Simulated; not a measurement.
# Os2Bi2As2O10, a composed functional: a self-consistent calculation at fixed positions

Program: an electronic-structure code (development build), plane waves with its own PAW datasets. The cell is a known structure type with other elements put in, at an estimated volume. It was generated, and needn't be a real material.

## Input

Lengths are in Å, energies in eV and positions fractional. Keys for the starting density, mixing and convergence are left out.

```yaml
crystal:
  lattice:
    - [6.808264, 0.0, 0.0]
    - [-2.500062, 6.4596, 0.0]
    - [-0.500455, -1.917383, 4.925334]
  atoms:
    - { symbol: Os, position: [0.3634, 0.7345, 0.8307] }
    - { symbol: Os, position: [0.6366, 0.2655, 0.1693] }
    - { symbol: Bi, position: [0.23608, 0.96812, 0.40945] }
    - { symbol: Bi, position: [0.76392, 0.03188, 0.59055] }
    - { symbol: As, position: [0.1864, 0.3875, 0.1578] }
    - { symbol: As, position: [0.8136, 0.6125, 0.8422] }
    - { symbol: O, position: [0.501, 0.05, 0.77] }
    - { symbol: O, position: [0.499, 0.95, 0.23] }
    - { symbol: O, position: [0.228, 0.628, 0.416] }
    - { symbol: O, position: [0.772, 0.372, 0.584] }
    - { symbol: O, position: [0.235, 0.423, 0.864] }
    - { symbol: O, position: [0.765, 0.577, 0.136] }
    - { symbol: O, position: [0.917, 0.202, 0.084] }
    - { symbol: O, position: [0.083, 0.798, 0.916] }
    - { symbol: O, position: [0.347, 0.275, 0.268] }
    - { symbol: O, position: [0.653, 0.725, 0.732] }
kpoints:
  mp_grid: { grid: [3, 3, 4], shift: [0.5, 0.0, 0.5] }
magnetization:
  spin_polarized: false
scf:
  occupations: { method: fermi_dirac, width: 0.0336 }
  lower_state_search: "off"
hamiltonian:
  pseudopotentials: { kind: paw }
  xc: { exchange: pbe, correlation: lyp }
basis:
  ecutwfc: 420
```

## Result

- Free energy: -62884.3713 eV per cell, -3930.2732 eV per atom (its zero depends on the PAW datasets)
- Energy extrapolated to zero smearing: -62884.3703 eV per cell
- Valence electrons: 152
- k-points at the start of the run: 18
- Spin: not polarised

Electrons near each atom are the smooth valence density's integral over a sphere (radii in Å: Os 1.40, Bi 1.40, As 1.40, O 0.95). The spheres may overlap, only waves up to 11 Å⁻¹ are summed, and the values aren't ionic charges.

| Atom | Electrons |
|---|---|
| Os 1 | 14.95 |
| Os 2 | 14.95 |
| Bi 3 | 12.73 |
| Bi 4 | 12.73 |
| As 5 | 16.47 |
| As 6 | 16.47 |
| O 7 | 5.75 |
| O 8 | 5.75 |
| O 9 | 5.82 |
| O 10 | 5.82 |
| O 11 | 5.77 |
| O 12 | 5.77 |
| O 13 | 5.76 |
| O 14 | 5.76 |
| O 15 | 5.81 |
| O 16 | 5.81 |

Long-wave Fourier components of the smooth valence density, as its integral over the cell times exp(-iG·r), in electrons:

| h k l | d, Å | Re | Im |
|---|---|---|---|
| 1 0 0 | 6.181 | -10.9 | 0.00 |
| 0 1 0 | 6.020 | -4.06 | 0.00 |
| 1 -1 0 | 5.616 | -21.0 | 0.00 |
| 0 0 1 | 4.925 | 14.1 | 0.00 |
| 0 1 -1 | 4.749 | 12.2 | 0.00 |
| 1 0 -1 | 4.370 | 19.4 | 0.00 |
| 1 -1 1 | 3.968 | -3.73 | 0.00 |
| 1 1 0 | 3.631 | -5.20 | 0.00 |
| 1 1 -1 | 3.591 | -16.9 | 0.00 |
| 1 -1 -1 | 3.485 | 9.67 | 0.00 |
| 1 0 1 | 3.483 | -12.7 | 0.00 |
| 2 -1 0 | 3.368 | 31.4 | 0.00 |
| 1 -2 0 | 3.289 | -19.5 | 0.00 |
| 0 1 1 | 3.274 | -50.3 | 0.00 |

This state isn't known to be the ground state.
